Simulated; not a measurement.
# Ge2K6, r2SCAN: a self-consistent calculation at fixed positions

Program: an electronic-structure code (development build), plane waves with its own PAW datasets. The cell is a known structure type with other elements put in, then strained and with its atoms displaced. It was generated, and needn't be a real material.

## Input

Lengths are in Å, energies in eV and positions fractional. Keys for the starting density, mixing and convergence are left out.

```yaml
crystal:
  lattice:
    - [6.088799, 0.005534, 0.014886]
    - [-3.039607, 5.218303, -0.037543]
    - [0.026398, -0.061634, 10.52803]
  atoms:
    - { symbol: Ge, position: [0.361652, 0.654548, 0.21294] }
    - { symbol: Ge, position: [0.673773, 0.359753, 0.781521] }
    - { symbol: K, position: [0.00098, 0.974638, 0.266442] }
    - { symbol: K, position: [0.931462, 0.942333, 0.779298] }
    - { symbol: K, position: [0.336914, 0.672175, 0.571084] }
    - { symbol: K, position: [0.662718, 0.345511, 0.120379] }
    - { symbol: K, position: [0.32837, 0.672179, 0.925291] }
    - { symbol: K, position: [0.641262, 0.306466, 0.427451] }
kpoints:
  mp_grid: { grid: [4, 4, 2], shift: [0.0, 0.5, 0.5] }
magnetization:
  spin_polarized: false
scf:
  occupations: { method: fermi_dirac, width: 0.0112 }
  lower_state_search: "off"
hamiltonian:
  pseudopotentials: { kind: paw }
  xc: r2scan
basis:
  ecutwfc: 500
```

## Result

- Free energy: -17859.4585 eV per cell, -2232.4323 eV per atom (its zero depends on the PAW datasets)
- Energy extrapolated to zero smearing: -17859.4532 eV per cell
- Valence electrons: 82
- k-points at the start of the run: 16
- Spin: not polarised

Electrons near each atom are the smooth valence density's integral over a sphere (radii in Å: Ge 1.40, K 1.40). The spheres may overlap, only waves up to 11 Å⁻¹ are summed, and the values aren't ionic charges.

| Atom | Electrons |
|---|---|
| Ge 1 | 12.67 |
| Ge 2 | 12.62 |
| K 3 | 7.84 |
| K 4 | 7.86 |
| K 5 | 7.82 |
| K 6 | 7.85 |
| K 7 | 7.86 |
| K 8 | 7.83 |

Long-wave Fourier components of the smooth valence density, as its integral over the cell times exp(-iG·r), in electrons:

| h k l | d, Å | Re | Im |
|---|---|---|---|
| 0 0 1 | 10.527 | 5.05 | -2.05 |
| 1 0 0 | 5.264 | -15.5 | 3.66 |
| 0 0 2 | 5.264 | -22.9 | 1.88 |
| 1 -1 0 | 5.255 | -8.21 | -0.69 |
| 0 1 0 | 5.221 | -14.5 | 4.29 |
| 1 -1 1 | 4.721 | 8.43 | -0.07 |
| 1 0 -1 | 4.711 | 9.90 | -2.88 |
| 1 0 1 | 4.705 | -11.6 | 2.68 |
| 0 1 -1 | 4.699 | -8.81 | 2.81 |
| 1 -1 -1 | 4.683 | -9.03 | 2.46 |
| 0 1 1 | 4.656 | 2.40 | 1.86 |
| 1 -1 2 | 3.738 | -3.49 | 5.85 |
| 0 1 -2 | 3.728 | -9.58 | -5.40 |
| 1 0 -2 | 3.725 | 0.49 | -11.5 |

This state isn't known to be the ground state.
